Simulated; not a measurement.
# PLu, r2SCAN: a self-consistent calculation at fixed positions

Program: an electronic-structure code (development build), plane waves with its own PAW datasets. The cell is a known structure type with other elements put in, at an estimated volume. It was generated, and needn't be a real material.

## Input

Lengths are in Å, energies in eV and positions fractional. Keys for the starting density, mixing and convergence are left out.

```yaml
crystal:
  lattice:
    - [0.0, 2.801137, 2.801137]
    - [2.801137, 0.0, 2.801137]
    - [2.801137, 2.801137, 0.0]
  atoms:
    - { symbol: P, position: [0.5, 0.5, 0.5] }
    - { symbol: Lu, position: [0.0, 0.0, 0.0] }
kpoints:
  mp_grid: { grid: [6, 6, 6], shift: [0.0, 0.0, 0.0] }
magnetization:
  spin_polarized: false
scf:
  occupations: { method: fermi_dirac, width: 0.0673 }
  lower_state_search: "off"
hamiltonian:
  pseudopotentials: { kind: paw }
  xc: r2scan
basis:
  ecutwfc: 500
```

## Result

- Free energy: -15506.4495 eV per cell, -7753.2248 eV per atom (its zero depends on the PAW datasets)
- Energy extrapolated to zero smearing: -15506.4489 eV per cell
- Valence electrons: 30
- k-points at the start of the run: 16
- Spin: not polarised

Electrons near each atom are the smooth valence density's integral over a sphere (radii in Å: P 1.39, Lu 1.40). The spheres may overlap, only waves up to 11 Å⁻¹ are summed, and the values aren't ionic charges.

| Atom | Electrons |
|---|---|
| P 1 | 4.69 |
| Lu 2 | 22.82 |

Long-wave Fourier components of the smooth valence density, as its integral over the cell times exp(-iG·r), in electrons:

| h k l | d, Å | Re | Im |
|---|---|---|---|
| 0 0 1 | 3.235 | 15.7 | 0.00 |
| 0 1 0 | 3.235 | 15.7 | 0.00 |
| 1 0 0 | 3.235 | 15.7 | 0.00 |
| 1 1 1 | 3.235 | 15.7 | 0.00 |
| 0 1 1 | 2.801 | 18.0 | 0.00 |
| 1 0 1 | 2.801 | 18.0 | 0.00 |
| 1 1 0 | 2.801 | 18.0 | 0.00 |
| 0 1 -1 | 1.981 | 12.7 | 0.00 |
| 1 0 -1 | 1.981 | 12.7 | 0.00 |
| 1 1 2 | 1.981 | 12.7 | 0.00 |
| 1 -1 0 | 1.981 | 12.7 | 0.00 |
| 1 2 1 | 1.981 | 12.7 | 0.00 |
| 2 1 1 | 1.981 | 12.7 | 0.00 |
| 0 1 2 | 1.689 | 10.4 | 0.00 |

This state isn't known to be the ground state.
